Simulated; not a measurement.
# ZrN, a composed functional: a self-consistent calculation at fixed positions

Program: an electronic-structure code (development build), plane waves with its own PAW datasets. The cell is a known structure type with other elements put in, at an estimated volume. It was generated, and needn't be a real material.

## Input

Lengths are in Å, energies in eV and positions fractional. Keys for the starting density, mixing and convergence are left out.

```yaml
crystal:
  lattice:
    - [3.137893, 0.0, 0.0]
    - [0.0, 3.137893, 0.0]
    - [0.0, 0.0, 3.137893]
  atoms:
    - { symbol: Zr, position: [0.5, 0.5, 0.5] }
    - { symbol: "N", position: [0.0, 0.0, 0.0] }
kpoints:
  mp_grid: { grid: [4, 4, 4], shift: [0, 0, 0] }
magnetization:
  spin_polarized: false
scf:
  occupations: { method: fermi_dirac }
hamiltonian:
  pseudopotentials: { kind: paw }
  xc:
    exchange: pbe
    correlation: pbe
    exx: { coeff: 0.14, omega: 0.333 }
basis:
  ecutwfc: 420
```

## Result

The hybrid ran on the mesh above. Its free energy and density were then corrected to a 6×6×6 mesh, by adding the change that a PBE run showed between the two meshes.

- Free energy: -4569.3817 eV per cell, -2284.6908 eV per atom (its zero depends on the PAW datasets)
- Valence electrons: 17
- k-points at the start of the run: 10
- Spin: not polarised

Electrons near each atom are the smooth valence density's integral over a sphere (radii in Å: Zr 1.40, N 1.02). The spheres may overlap, only waves up to 11 Å⁻¹ are summed, and the values aren't ionic charges.

| Atom | Electrons |
|---|---|
| Zr 1 | 9.77 |
| N 2 | 4.58 |

Long-wave Fourier components of the smooth valence density, as its integral over the cell times exp(-iG·r), in electrons:

| h k l | d, Å | Re | Im |
|---|---|---|---|
| 0 0 1 | 3.138 | -2.57 | 0.00 |
| 0 1 0 | 3.138 | -2.57 | 0.00 |
| 1 0 0 | 3.138 | -2.57 | 0.00 |
| 0 1 1 | 2.219 | 6.19 | 0.00 |
| 0 1 -1 | 2.219 | 6.19 | 0.00 |
| 1 0 1 | 2.219 | 6.19 | 0.00 |
| 1 0 -1 | 2.219 | 6.19 | 0.00 |
| 1 1 0 | 2.219 | 6.19 | 0.00 |
| 1 -1 0 | 2.219 | 6.19 | 0.00 |
| 1 1 1 | 1.812 | -0.98 | 0.00 |
| 1 1 -1 | 1.812 | -0.98 | 0.00 |
| 1 -1 1 | 1.812 | -0.98 | 0.00 |
| 1 -1 -1 | 1.812 | -0.98 | 0.00 |
| 0 0 2 | 1.569 | 2.82 | 0.00 |

This state isn't known to be the ground state.
